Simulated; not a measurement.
# F6KAgCs2, r2SCAN: a self-consistent calculation at fixed positions

Program: an electronic-structure code (development build), plane waves with its own PAW datasets. The cell is disordered. It was generated, and needn't be a real material.

## Input

Lengths are in Å, energies in eV and positions fractional. Keys for the starting density, mixing and convergence are left out.

```yaml
crystal:
  lattice:
    - [6.064409, -1.238878, -1.583493]
    - [-1.867287, 6.534011, -0.084185]
    - [-0.435674, 0.178829, 5.438569]
  atoms:
    - { symbol: F, position: [0.963928, 0.653601, 0.513041] }
    - { symbol: F, position: [0.223966, 0.118211, 0.273865] }
    - { symbol: F, position: [0.870948, 0.835263, 0.564312] }
    - { symbol: F, position: [0.702284, 0.886719, 0.289633] }
    - { symbol: F, position: [0.781714, 0.155046, 0.287] }
    - { symbol: F, position: [0.917102, 0.024936, 0.146321] }
    - { symbol: K, position: [0.128441, 0.242219, 0.747727] }
    - { symbol: Ag, position: [0.522246, 0.514834, 0.270269] }
    - { symbol: Cs, position: [0.960271, 0.616055, 0.013757] }
    - { symbol: Cs, position: [0.485256, 0.854073, 0.703313] }
kpoints:
  mp_grid: { grid: [4, 3, 4], shift: [0.0, 0.5, 0.5] }
magnetization:
  spin_polarized: false
scf:
  occupations: { method: fermi_dirac }
  lower_state_search: "off"
hamiltonian:
  pseudopotentials: { kind: paw }
  xc: r2scan
basis:
  ecutwfc: 500
```

## Result

- Free energy: -25365.3921 eV per cell, -2536.5392 eV per atom (its zero depends on the PAW datasets)
- Energy extrapolated to zero smearing: -25365.3165 eV per cell
- Valence electrons: 88
- k-points at the start of the run: 24
- Spin: not polarised

Electrons near each atom are the smooth valence density's integral over a sphere (radii in Å: F 0.96, K 1.40, Ag 1.40, Cs 1.40). The spheres may overlap, only waves up to 11 Å⁻¹ are summed, and the values aren't ionic charges.

| Atom | Electrons |
|---|---|
| F 1 | 6.74 |
| F 2 | 6.63 |
| F 3 | 6.76 |
| F 4 | 6.72 |
| F 5 | 6.70 |
| F 6 | 6.69 |
| K 7 | 7.84 |
| Ag 8 | 17.89 |
| Cs 9 | 6.71 |
| Cs 10 | 6.71 |

Long-wave Fourier components of the smooth valence density, as the integral over the cell of the density times exp(-iG·r), in electrons:

| h k l | d, Å | Re | Im |
|---|---|---|---|
| 0 1 0 | 6.042 | 2.48 | 8.19 |
| 1 -1 0 | 5.427 | 26.4 | 6.48 |
| 1 0 0 | 5.368 | 5.64 | 13.8 |
| 0 0 1 | 5.115 | -10.7 | -25.3 |
| 1 0 -1 | 4.582 | -12.1 | -16.5 |
| 1 -1 -1 | 4.267 | -5.60 | 20.3 |
| 0 1 -1 | 4.167 | 3.60 | -9.86 |
| 0 1 1 | 3.685 | -4.66 | -6.08 |
| 1 -2 0 | 3.371 | -9.25 | 16.4 |
| 1 -1 1 | 3.344 | -1.30 | -12.2 |
| 1 1 0 | 3.329 | 1.08 | 3.31 |
| 1 1 -1 | 3.242 | 1.97 | 15.5 |
| 1 0 1 | 3.191 | 11.1 | 6.81 |
| 2 -1 -1 | 3.077 | -0.07 | -28.2 |

This state isn't known to be the ground state.
